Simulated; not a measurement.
# Sc3HgIn3Ge2, r2SCAN: a self-consistent calculation at fixed positions

Program: an electronic-structure code (development build), plane waves with its own PAW datasets. The cell is a known structure type with other elements put in, then strained and with its atoms displaced. It was generated, and needn't be a real material.

## Input

Lengths are in Å, energies in eV and positions fractional. Keys for the starting density, mixing and convergence are left out.

```yaml
crystal:
  lattice:
    - [7.311199, 0.009464, 0.070357]
    - [-3.647404, 6.253478, -0.056946]
    - [0.04252, -0.01519, 4.360098]
  atoms:
    - { symbol: Sc, position: [0.452159, 0.016091, 0.504355] }
    - { symbol: Sc, position: [0.545872, 0.577003, 0.49122] }
    - { symbol: Sc, position: [0.998224, 0.426864, 0.485575] }
    - { symbol: Hg, position: [0.01015, 0.02362, 0.46164] }
    - { symbol: In, position: [0.754757, 0.000988, 0.960758] }
    - { symbol: In, position: [0.265987, 0.249519, 0.001799] }
    - { symbol: In, position: [0.000557, 0.745589, 0.007979] }
    - { symbol: Ge, position: [0.335485, 0.691085, 0.000309] }
    - { symbol: Ge, position: [0.683221, 0.353348, 0.972735] }
kpoints:
  mp_grid: { grid: [3, 3, 4], shift: [0.5, 0.0, 0.0] }
magnetization:
  spin_polarized: false
scf:
  occupations: { method: fermi_dirac }
  lower_state_search: "off"
hamiltonian:
  pseudopotentials: { kind: paw }
  xc: r2scan
basis:
  ecutwfc: 500
```

## Result

- Free energy: -45693.6239 eV per cell, -5077.0693 eV per atom (its zero depends on the PAW datasets)
- Energy extrapolated to zero smearing: -45693.5168 eV per cell
- Valence electrons: 120
- k-points at the start of the run: 19
- Spin: not polarised

Electrons near each atom are the smooth valence density's integral over a sphere (radii in Å: Sc 1.40, Hg 1.40, In 1.40, Ge 1.40). The spheres may overlap, only waves up to 11 Å⁻¹ are summed, and the values aren't ionic charges.

| Atom | Electrons |
|---|---|
| Sc 1 | 9.34 |
| Sc 2 | 9.34 |
| Sc 3 | 9.36 |
| Hg 4 | 18.83 |
| In 5 | 11.56 |
| In 6 | 11.58 |
| In 7 | 11.60 |
| Ge 8 | 13.02 |
| Ge 9 | 13.03 |

Long-wave Fourier components of the smooth valence density, as its integral over the cell times exp(-iG·r), in electrons:

| h k l | d, Å | Re | Im |
|---|---|---|---|
| 1 0 0 | 6.320 | 7.94 | -0.44 |
| 1 -1 0 | 6.305 | 6.99 | 1.46 |
| 0 1 0 | 6.258 | 8.89 | -1.72 |
| 0 0 1 | 4.359 | 12.4 | -0.97 |
| 2 -1 0 | 3.655 | 16.7 | -7.82 |
| 1 1 0 | 3.628 | 18.1 | 1.40 |
| 1 -1 1 | 3.620 | -11.0 | -9.16 |
| 1 -2 0 | 3.619 | 19.7 | 12.3 |
| 1 0 1 | 3.611 | -12.9 | -3.92 |
| 0 1 -1 | 3.589 | -11.3 | 5.29 |
| 1 0 -1 | 3.567 | -4.95 | 6.01 |
| 0 1 1 | 3.565 | -8.80 | 2.95 |
| 1 -1 -1 | 3.552 | -10.5 | -0.56 |
| 2 0 0 | 3.160 | 11.1 | 2.01 |

This state isn't known to be the ground state.
